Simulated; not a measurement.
# Sn2Br2S2, a composed functional: a self-consistent calculation at fixed positions

Program: an electronic-structure code (development build), plane waves with its own PAW datasets. The cell is a known structure type with other elements put in, at an estimated volume, with no exact symmetry. It was generated, and needn't be a real material.

## Input

Lengths are in Å, energies in eV and positions fractional. Keys for the starting density, mixing and convergence are left out.

```yaml
crystal:
  lattice:
    - [-0.00420539, 4.12854085, 0.07709414]
    - [4.12838607, -0.00420539, 0.01304511]
    - [2.03372443, 1.89452969, -8.85320743]
  atoms:
    - { symbol: Sn, position: [0.516195, 0.984427, 0.968359] }
    - { symbol: Sn, position: [0.987371, 0.445554, 0.020192] }
    - { symbol: Br, position: [0.154089, 0.148074, 0.701211] }
    - { symbol: Br, position: [0.84555, 0.861697, 0.294804] }
    - { symbol: S, position: [0.277806, 0.312431, 0.33992] }
    - { symbol: S, position: [0.668947, 0.75291, 0.631806] }
kpoints:
  mp_grid: { grid: [5, 5, 2], shift: [0.5, 0.0, 0.5] }
magnetization:
  spin_polarized: false
scf:
  occupations: { method: fermi_dirac, width: 0.0773 }
  lower_state_search: "off"
hamiltonian:
  pseudopotentials: { kind: paw }
  xc: { exchange: slater, correlation: pbe }
basis:
  ecutwfc: 420
```

## Result

- Free energy: -18656.5746 eV per cell, -3109.4291 eV per atom (its zero depends on the PAW datasets)
- Energy extrapolated to zero smearing: -18656.5315 eV per cell
- Valence electrons: 54
- k-points at the start of the run: 25
- Spin: not polarised

Electrons near each atom are the smooth valence density's integral over a sphere (radii in Å: Sn 1.40, Br 1.40, S 1.32). The spheres may overlap, only waves up to 11 Å⁻¹ are summed, and the values aren't ionic charges.

| Atom | Electrons |
|---|---|
| Sn 1 | 12.13 |
| Sn 2 | 12.12 |
| Br 3 | 5.82 |
| Br 4 | 5.82 |
| S 5 | 4.83 |
| S 6 | 4.82 |

Long-wave Fourier components of the smooth valence density, as its integral over the cell times exp(-iG·r), in electrons:

| h k l | d, Å | Re | Im |
|---|---|---|---|
| 0 0 1 | 8.893 | 15.2 | 0.28 |
| 0 0 2 | 4.447 | 10.2 | 0.86 |
| 1 0 0 | 4.053 | 2.25 | 1.37 |
| 0 1 0 | 4.027 | 4.28 | -2.25 |
| 0 1 1 | 4.016 | -0.39 | 1.28 |
| 1 0 1 | 3.987 | 1.29 | -2.35 |
| 1 0 -1 | 3.448 | -0.44 | 5.00 |
| 0 1 -1 | 3.398 | -0.12 | -6.17 |
| 0 1 2 | 3.378 | -1.35 | 3.29 |
| 1 0 2 | 3.329 | -0.27 | -2.24 |
| 0 0 3 | 2.965 | 22.5 | 2.86 |
| 1 -1 0 | 2.922 | -5.62 | 5.49 |
| 1 1 1 | 2.915 | -5.52 | -3.64 |
| 1 1 0 | 2.796 | -19.5 | -2.85 |

This state isn't known to be the ground state.
